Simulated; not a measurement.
# ThH2, r2SCAN: a self-consistent calculation at fixed positions

Program: an electronic-structure code (development build), plane waves with its own PAW datasets. The cell matches entry 2310939 of the Crystallography Open Database, at 1.013 times its volume per atom.

## Input

Lengths are in Å, energies in eV and positions fractional. Keys for the starting density, mixing and convergence are left out.

```yaml
crystal:
  lattice:
    - [-2.05914, 2.05914, 2.526214]
    - [2.05914, -2.05914, 2.526214]
    - [2.05914, 2.05914, -2.526214]
  atoms:
    - { symbol: Th, position: [0.0, 0.0, 0.0] }
    - { symbol: H, position: [0.75, 0.25, 0.5] }
    - { symbol: H, position: [0.25, 0.75, 0.5] }
kpoints:
  mp_grid: { grid: [6, 6, 6], shift: [0.0, 0.0, 0.0] }
magnetization:
  spin_polarized: false
scf:
  occupations: { method: cold, width: 0.0187 }
  lower_state_search: "off"
hamiltonian:
  pseudopotentials: { kind: paw }
  xc: r2scan
basis:
  ecutwfc: 500
```

## Result

- Free energy: -13278.0943 eV per cell, -4426.0314 eV per atom (its zero depends on the PAW datasets)
- Energy extrapolated to zero smearing: -13278.0943 eV per cell
- Valence electrons: 14
- k-points at the start of the run: 30
- Spin: not polarised

Electrons near each atom are the smooth valence density's integral over a sphere (radii in Å: Th 1.40, H 0.66). The spheres may overlap, only waves up to 11 Å⁻¹ are summed, and the values aren't ionic charges.

| Atom | Electrons |
|---|---|
| Th 1 | 8.47 |
| H 2 | 0.69 |
| H 3 | 0.69 |

Long-wave Fourier components of the smooth valence density, as its integral over the cell times exp(-iG·r), in electrons:

| h k l | d, Å | Re | Im |
|---|---|---|---|
| 0 1 0 | 3.192 | 4.15 | 0.00 |
| 0 1 -1 | 3.192 | 4.15 | 0.00 |
| 1 0 0 | 3.192 | 4.15 | 0.00 |
| 1 0 -1 | 3.192 | 4.15 | 0.00 |
| 1 -1 0 | 2.912 | 2.16 | 0.00 |
| 0 0 1 | 2.912 | 2.16 | 0.00 |
| 1 1 -1 | 2.526 | 1.31 | 0.00 |
| 1 -1 -1 | 2.059 | 2.23 | 0.00 |
| 1 -1 1 | 2.059 | 2.23 | 0.00 |
| 0 2 -1 | 1.908 | 1.73 | 0.00 |
| 1 1 0 | 1.908 | 1.73 | 0.00 |
| 1 1 -2 | 1.908 | 1.73 | 0.00 |
| 2 0 -1 | 1.908 | 1.73 | 0.00 |
| 1 0 -2 | 1.730 | 0.34 | 0.00 |

This state isn't known to be the ground state.
